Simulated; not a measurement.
# Ga4, BLYP: a self-consistent calculation at fixed positions

Program: an electronic-structure code (development build), plane waves with its own PAW datasets. The cell matches entry 8104301 of the Crystallography Open Database, at 1.036 times its volume per atom.

## Input

Lengths are in Å, energies in eV and positions fractional. Keys for the starting density, mixing and convergence are left out.

```yaml
crystal:
  lattice:
    - [2.28478582, 3.86714429, 0.0]
    - [2.28478582, -3.86714429, 0.0]
    - [0.0, 0.0, -4.5635014]
  atoms:
    - { symbol: Ga, position: [0.1525, 0.8475, 0.9215] }
    - { symbol: Ga, position: [0.3475, 0.6525, 0.4215] }
    - { symbol: Ga, position: [0.8475, 0.1525, 0.0785] }
    - { symbol: Ga, position: [0.6525, 0.3475, 0.5785] }
kpoints:
  mp_grid: { grid: [5, 5, 4], shift: [0.5, 0.5, 0.0] }
magnetization:
  spin_polarized: false
scf:
  occupations: { method: fermi_dirac }
  lower_state_search: "off"
hamiltonian:
  pseudopotentials: { kind: paw }
  xc: blyp
basis:
  ecutwfc: 420
```

## Result

- Free energy: -15171.3627 eV per cell, -3792.8407 eV per atom (its zero depends on the PAW datasets)
- Energy extrapolated to zero smearing: -15171.3491 eV per cell
- Valence electrons: 52
- k-points at the start of the run: 27
- Spin: not polarised

Electrons near each atom are the smooth valence density's integral over a sphere (radii in Å: Ga 1.40). The spheres may overlap, only waves up to 11 Å⁻¹ are summed, and the values aren't ionic charges.

| Atom | Electrons |
|---|---|
| Ga 1 | 12.00 |
| Ga 2 | 12.00 |
| Ga 3 | 12.00 |
| Ga 4 | 12.00 |

Long-wave Fourier components of the smooth valence density, as its integral over the cell times exp(-iG·r), in electrons:

| h k l | d, Å | Re | Im |
|---|---|---|---|
| 1 -1 0 | 3.867 | -13.9 | 0.00 |
| 0 1 1 | 2.980 | 18.4 | 0.00 |
| 0 1 -1 | 2.980 | 18.4 | 0.00 |
| 1 0 1 | 2.980 | 18.4 | 0.00 |
| 1 0 -1 | 2.980 | 18.4 | 0.00 |
| 1 -1 1 | 2.950 | 16.0 | 0.00 |
| 1 -1 -1 | 2.950 | -16.0 | 0.00 |
| 1 1 0 | 2.285 | 30.7 | 0.00 |
| 0 0 2 | 2.282 | 16.9 | 0.00 |
| 1 -2 1 | 2.015 | -23.6 | 0.00 |
| 1 -2 -1 | 2.015 | -23.6 | 0.00 |
| 2 -1 1 | 2.015 | -23.6 | 0.00 |
| 2 -1 -1 | 2.015 | -23.6 | 0.00 |
| 0 1 2 | 1.974 | -18.6 | 0.00 |

This state isn't known to be the ground state.
